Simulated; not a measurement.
# RuSr2H6, HSE06: a self-consistent calculation at fixed positions

Program: an electronic-structure code (development build), plane waves with its own PAW datasets. The cell is strained, with displaced atoms. It was generated, and needn't be a real material.

## Input

Lengths are in Å, energies in eV and positions fractional. Keys for the starting density, mixing and convergence are left out.

```yaml
crystal:
  lattice:
    - [-0.076986, 3.82218, 3.716346]
    - [3.76342, 0.021281, 3.618079]
    - [3.770029, 3.730521, 0.014673]
  atoms:
    - { symbol: Ru, position: [0.012784, 0.978846, 0.004077] }
    - { symbol: Sr, position: [0.240603, 0.242148, 0.249629] }
    - { symbol: Sr, position: [0.741237, 0.740001, 0.737755] }
    - { symbol: H, position: [0.777256, 0.256191, 0.203807] }
    - { symbol: H, position: [0.211307, 0.775222, 0.223264] }
    - { symbol: H, position: [0.2414, 0.773436, 0.768905] }
    - { symbol: H, position: [0.780612, 0.217865, 0.779778] }
    - { symbol: H, position: [0.198862, 0.270036, 0.755212] }
    - { symbol: H, position: [0.789215, 0.764487, 0.228558] }
kpoints:
  mp_grid: { grid: [2, 3, 3], shift: [0, 0, 0] }
magnetization:
  spin_polarized: false
scf:
  occupations: { method: fermi_dirac }
hamiltonian:
  pseudopotentials: { kind: paw }
  xc: hse06
basis:
  ecutwfc: 420
```

## Result

The hybrid ran on the mesh above. Its free energy and density were then corrected to a 4×4×4 mesh, by adding the change that a PBE run showed between the two meshes.

- Free energy: -13075.1529 eV per cell, -1452.7948 eV per atom (its zero depends on the PAW datasets)
- Valence electrons: 42
- k-points at the start of the run: 10
- Spin: not polarised

Electrons near each atom are the smooth valence density's integral over a sphere (radii in Å: Ru 1.40, Sr 1.40, H 0.66). The spheres may overlap, only waves up to 11 Å⁻¹ are summed, and the values aren't ionic charges.

| Atom | Electrons |
|---|---|
| Ru 1 | 15.83 |
| Sr 2 | 8.05 |
| Sr 3 | 8.06 |
| H 4 | 0.67 |
| H 5 | 0.77 |
| H 6 | 0.72 |
| H 7 | 0.70 |
| H 8 | 0.68 |
| H 9 | 0.75 |

Long-wave Fourier components of the smooth valence density, as its integral over the cell times exp(-iG·r), in electrons:

| h k l | d, Å | Re | Im |
|---|---|---|---|
| 1 0 0 | 4.424 | 13.7 | -1.02 |
| 1 1 1 | 4.306 | 14.0 | 0.39 |
| 0 0 1 | 4.282 | 12.8 | -0.30 |
| 0 1 0 | 4.269 | 12.6 | 1.64 |
| 0 1 1 | 3.804 | 1.58 | 0.10 |
| 1 0 1 | 3.764 | 1.61 | -2.24 |
| 1 1 0 | 3.658 | 1.65 | -0.71 |
| 1 -1 0 | 2.700 | 15.2 | -1.73 |
| 1 0 -1 | 2.666 | 15.3 | -0.08 |
| 2 1 1 | 2.664 | 15.2 | 0.96 |
| 1 1 2 | 2.652 | 15.0 | 1.49 |
| 1 2 1 | 2.608 | 14.5 | 3.39 |
| 0 1 -1 | 2.585 | 14.5 | 1.41 |
| 1 -1 -1 | 2.316 | 6.90 | -1.24 |

This state isn't known to be the ground state.
